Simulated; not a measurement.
# O3TiCd, r2SCAN: a self-consistent calculation at fixed positions

Program: an electronic-structure code (development build), plane waves with its own PAW datasets. The cell is a crystal's, with a point defect. It was generated, and needn't be a real material.

## Input

Lengths are in Å, energies in eV and positions fractional. Keys for the starting density, mixing and convergence are left out.

```yaml
crystal:
  lattice:
    - [3.597462, 0.011801, -0.025031]
    - [0.011801, 3.564275, 0.000142]
    - [-0.025031, 0.000142, 3.660836]
  atoms:
    - { symbol: O, position: [0.0276, 0.98901, 0.048516] }
    - { symbol: Ti, position: [0.518124, 0.473781, 0.462185] }
    - { symbol: O, position: [0.066996, 0.014774, 0.541371] }
    - { symbol: Cd, position: [0.5565, 0.032018, 0.009829] }
    - { symbol: O, position: [0.040534, 0.512214, 0.993885] }
kpoints:
  mp_grid: { grid: [5, 5, 5], shift: [0.0, 0.5, 0.0] }
magnetization:
  spin_polarized: false
scf:
  occupations: { method: fermi_dirac, width: 0.0201 }
  lower_state_search: "off"
hamiltonian:
  pseudopotentials: { kind: paw }
  xc: r2scan
basis:
  ecutwfc: 500
```

## Result

- Free energy: -12464.1426 eV per cell, -2492.8285 eV per atom (its zero depends on the PAW datasets)
- Energy extrapolated to zero smearing: -12464.1402 eV per cell
- Valence electrons: 50
- k-points at the start of the run: 63
- Spin: not polarised

Electrons near each atom are the smooth valence density's integral over a sphere (radii in Å: O 0.95, Ti 1.40, Cd 1.40). The spheres may overlap, only waves up to 11 Å⁻¹ are summed, and the values aren't ionic charges.

| Atom | Electrons |
|---|---|
| O 1 | 5.94 |
| Ti 2 | 11.02 |
| O 3 | 5.60 |
| Cd 4 | 20.26 |
| O 5 | 5.60 |

Long-wave Fourier components of the smooth valence density, as the integral over the cell of the density times exp(-iG·r), in electrons:

| h k l | d, Å | Re | Im |
|---|---|---|---|
| 0 0 1 | 3.661 | 11.6 | -2.89 |
| 1 0 0 | 3.597 | -8.49 | 2.07 |
| 0 1 0 | 3.564 | 11.2 | -4.11 |
| 1 0 -1 | 2.584 | -1.74 | 1.24 |
| 0 1 1 | 2.554 | 13.4 | -0.02 |
| 0 1 -1 | 2.554 | 13.9 | -0.91 |
| 1 0 1 | 2.548 | -0.40 | 5.54 |
| 1 1 0 | 2.540 | -0.19 | 5.57 |
| 1 -1 0 | 2.523 | -2.01 | -1.41 |
| 1 1 -1 | 2.096 | -16.6 | 8.14 |
| 1 -1 -1 | 2.087 | -17.3 | 4.54 |
| 1 1 1 | 2.078 | -15.2 | 5.98 |
| 1 -1 1 | 2.068 | -17.5 | 2.82 |
| 0 0 2 | 1.830 | 18.9 | -1.84 |

This state isn't known to be the ground state.
